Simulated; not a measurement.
# Sb8Th6, PBE: a self-consistent calculation at fixed positions

Program: an electronic-structure code (development build), plane waves with its own PAW datasets. The cell is strained, with displaced atoms. It was generated, and needn't be a real material.

## Input

Lengths are in Å, energies in eV and positions fractional. Keys for the starting density, mixing and convergence are left out.

```yaml
crystal:
  lattice:
    - [-4.767523, 4.779812, 4.725534]
    - [4.752366, -4.734406, 4.664971]
    - [4.558514, 4.525397, -4.680128]
  atoms:
    - { symbol: Sb, position: [0.190002, 0.167772, 0.168751] }
    - { symbol: Sb, position: [0.793711, 0.482034, 0.948638] }
    - { symbol: Sb, position: [0.510489, 0.981339, 0.328618] }
    - { symbol: Sb, position: [0.972261, 0.841869, 0.462864] }
    - { symbol: Sb, position: [0.332232, 0.503717, 0.9642] }
    - { symbol: Sb, position: [0.653874, 0.627771, 0.649584] }
    - { symbol: Sb, position: [0.009296, 0.352953, 0.552648] }
    - { symbol: Sb, position: [0.480541, 0.021267, 0.844211] }
    - { symbol: Th, position: [0.259407, 0.612622, 0.363492] }
    - { symbol: Th, position: [0.382316, 0.281309, 0.663266] }
    - { symbol: Th, position: [0.736022, 0.861175, 0.129228] }
    - { symbol: Th, position: [0.114676, 0.700154, 0.893569] }
    - { symbol: Th, position: [0.613109, 0.368608, 0.256208] }
    - { symbol: Th, position: [0.853296, 0.142676, 0.763781] }
kpoints:
  mp_grid: { grid: [3, 3, 3], shift: [0.0, 0.0, 0.0] }
magnetization:
  spin_polarized: false
scf:
  occupations: { method: fermi_dirac }
  lower_state_search: "off"
hamiltonian:
  pseudopotentials: { kind: paw }
  xc: pbe
basis:
  ecutwfc: 420
```

## Result

- Free energy: -131284.8788 eV per cell, -9377.4913 eV per atom (its zero depends on the PAW datasets)
- Energy extrapolated to zero smearing: -131284.7881 eV per cell
- Valence electrons: 192
- k-points at the start of the run: 14
- Spin: not polarised

Electrons near each atom are the smooth valence density's integral over a sphere (radii in Å: Sb 1.40, Th 1.40). The spheres may overlap, only waves up to 11 Å⁻¹ are summed, and the values aren't ionic charges.

| Atom | Electrons |
|---|---|
| Sb 1 | 13.27 |
| Sb 2 | 13.49 |
| Sb 3 | 13.35 |
| Sb 4 | 13.28 |
| Sb 5 | 13.56 |
| Sb 6 | 13.36 |
| Sb 7 | 13.42 |
| Sb 8 | 13.28 |
| Th 9 | 8.47 |
| Th 10 | 8.75 |
| Th 11 | 8.62 |
| Th 12 | 8.71 |
| Th 13 | 8.58 |
| Th 14 | 8.57 |

Long-wave Fourier components of the smooth valence density, as its integral over the cell times exp(-iG·r), in electrons:

| h k l | d, Å | Re | Im |
|---|---|---|---|
| 1 -1 0 | 6.729 | 1.87 | -0.83 |
| 1 0 0 | 6.639 | -8.41 | 1.65 |
| 1 0 -1 | 6.619 | -2.27 | -6.61 |
| 0 1 0 | 6.599 | -9.73 | -4.07 |
| 0 1 -1 | 6.575 | -10.9 | 12.9 |
| 0 0 1 | 6.434 | 2.99 | 6.76 |
| 1 1 -1 | 4.695 | -4.90 | -0.59 |
| 1 -1 -1 | 4.652 | -4.54 | 2.11 |
| 1 -1 1 | 4.649 | -3.89 | -9.12 |
| 2 -1 0 | 3.876 | 22.6 | 1.85 |
| 2 -1 -1 | 3.872 | 22.2 | 1.22 |
| 2 0 -1 | 3.867 | -17.6 | 1.31 |
| 1 -2 0 | 3.852 | -16.5 | -3.87 |
| 1 -2 1 | 3.846 | 22.1 | -2.58 |

This state isn't known to be the ground state.
